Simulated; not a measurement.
# CH3, r2SCAN0: a self-consistent calculation at fixed positions

Program: an electronic-structure code (development build), plane waves with its own PAW datasets. The system is an isolated atom, molecule or cluster in a periodic box.

## Input

Lengths are in Å, energies in eV and positions fractional. Keys for the starting density, mixing and convergence are left out.

```yaml
crystal:
  lattice:
    - [8.476133, 0.0, 0.0]
    - [0.0, 9.682527, 0.0]
    - [0.0, 0.0, 9.658471]
  atoms:
    - { symbol: C, position: [0.473740875, 0.464141683, 0.497339475], spin: 1.0 }
    - { symbol: H, position: [0.460604359, 0.574324044, 0.485691594], spin: 0.0 }
    - { symbol: H, position: [0.539395641, 0.425675956, 0.407435374], spin: 0.0 }
    - { symbol: H, position: [0.516349166, 0.43190925, 0.592564626], spin: 0.0 }
kpoints:
  mp_grid: { grid: [1, 1, 1], shift: [0, 0, 0] }
magnetization:
  spin_polarized: true
scf:
  occupations: { method: fermi_dirac, width: 0.0126 }
hamiltonian:
  pseudopotentials: { kind: paw }
  xc: r2scan0
basis:
  ecutwfc: 500
```

## Result

- Free energy: -298.0961 eV per cell, -74.5240 eV per atom (its zero depends on the PAW datasets)
- Valence electrons: 7
- k-points at the start of the run: 1
- Spin: collinear
- Total spin moment of the cell: about 1.0 μB

Electrons near each atom are the smooth valence density's integral over a sphere (radii in Å: C 1.06, H 0.66). The spheres may overlap, only waves up to 11 Å⁻¹ are summed, and the values aren't ionic charges. The spin moments are the program's own, from other spheres that don't overlap.

| Atom | Electrons | Spin moment, μB |
|---|---|---|
| C 1 | 4.26 | 0.16 |
| H 2 | 0.89 | -0.01 |
| H 3 | 0.87 | -0.01 |
| H 4 | 0.94 | 0.00 |

Long-wave Fourier components of the smooth valence density, as its integral over the cell times exp(-iG·r), in electrons:

| h k l | d, Å | Re | Im |
|---|---|---|---|
| 0 1 0 | 9.682 | -6.29 | -1.26 |
| 0 0 1 | 9.659 | -6.37 | -0.15 |
| 1 0 0 | 8.476 | -6.43 | -0.57 |
| 0 1 1 | 6.838 | 5.73 | 1.22 |
| 0 1 -1 | 6.838 | 5.74 | 0.96 |
| 1 1 0 | 6.378 | 5.85 | 1.69 |
| 1 -1 0 | 6.378 | 5.71 | -0.64 |
| 1 0 1 | 6.371 | 5.89 | 0.70 |
| 1 0 -1 | 6.371 | 5.82 | 0.45 |
| 1 1 1 | 5.322 | -5.36 | -1.67 |
| 1 1 -1 | 5.322 | -5.30 | -1.39 |
| 1 -1 1 | 5.322 | -5.25 | 0.40 |
| 1 -1 -1 | 5.322 | -5.19 | 0.55 |
| 0 2 0 | 4.841 | 4.51 | 2.05 |

This state isn't known to be the ground state.
